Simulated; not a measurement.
# LiMoP2O8, PBE: a self-consistent calculation at fixed positions

Program: an electronic-structure code (development build), plane waves with its own PAW datasets. The cell is a known structure type with other elements put in, at an estimated volume. It was generated, and needn't be a real material.

## Input

Lengths are in Å, energies in eV and positions fractional. Keys for the starting density, mixing and convergence are left out.

```yaml
crystal:
  lattice:
    - [3.828717, 2.460013, 0.0]
    - [3.828717, -2.460013, 0.0]
    - [0.607148, 0.0, -7.263735]
  atoms:
    - { symbol: Li, position: [0.0, 0.0, 0.0] }
    - { symbol: Mo, position: [0.0, 0.0, 0.5] }
    - { symbol: P, position: [0.6294, 0.6294, 0.7101] }
    - { symbol: P, position: [0.3706, 0.3706, 0.2899] }
    - { symbol: O, position: [0.2852, 0.7632, 0.6877] }
    - { symbol: O, position: [0.2368, 0.7148, 0.3123] }
    - { symbol: O, position: [0.7148, 0.2368, 0.3123] }
    - { symbol: O, position: [0.7632, 0.2852, 0.6877] }
    - { symbol: O, position: [0.7652, 0.7652, 0.5608] }
    - { symbol: O, position: [0.2348, 0.2348, 0.4392] }
    - { symbol: O, position: [0.6862, 0.6862, 0.8878] }
    - { symbol: O, position: [0.3138, 0.3138, 0.1122] }
kpoints:
  mp_grid: { grid: [4, 4, 3], shift: [0.5, 0.5, 0.5] }
magnetization:
  spin_polarized: false
scf:
  occupations: { method: fermi_dirac }
  lower_state_search: "off"
hamiltonian:
  pseudopotentials: { kind: paw }
  xc: pbe
basis:
  ecutwfc: 420
```

## Result

- Free energy: -11211.2970 eV per cell, -934.2747 eV per atom (its zero depends on the PAW datasets)
- Energy extrapolated to zero smearing: -11211.2204 eV per cell
- Valence electrons: 75
- k-points at the start of the run: 16
- Spin: not polarised

Electrons near each atom are the smooth valence density's integral over a sphere (radii in Å: Li 1.40, Mo 1.40, P 1.39, O 0.95). The spheres may overlap, only waves up to 11 Å⁻¹ are summed, and the values aren't ionic charges.

| Atom | Electrons |
|---|---|
| Li 1 | 2.20 |
| Mo 2 | 14.32 |
| P 3 | 12.28 |
| P 4 | 12.28 |
| O 5 | 6.11 |
| O 6 | 6.11 |
| O 7 | 6.11 |
| O 8 | 6.11 |
| O 9 | 6.16 |
| O 10 | 6.16 |
| O 11 | 6.01 |
| O 12 | 6.01 |

Long-wave Fourier components of the smooth valence density, as its integral over the cell times exp(-iG·r), in electrons:

| h k l | d, Å | Re | Im |
|---|---|---|---|
| 0 0 1 | 7.264 | -22.1 | 0.00 |
| 0 1 0 | 4.135 | 3.57 | 0.00 |
| 1 0 0 | 4.135 | 3.57 | 0.00 |
| 1 1 0 | 3.815 | 13.1 | 0.00 |
| 0 1 1 | 3.665 | -22.7 | 0.00 |
| 1 0 1 | 3.665 | -22.7 | 0.00 |
| 0 0 2 | 3.632 | 1.68 | 0.00 |
| 0 1 -1 | 3.526 | 3.35 | 0.00 |
| 1 0 -1 | 3.526 | 3.35 | 0.00 |
| 1 1 1 | 3.500 | 3.08 | 0.00 |
| 1 1 -1 | 3.268 | -22.3 | 0.00 |
| 0 1 2 | 2.792 | 10.2 | 0.00 |
| 1 0 2 | 2.792 | 10.2 | 0.00 |
| 1 1 2 | 2.747 | -7.40 | 0.00 |

This state isn't known to be the ground state.
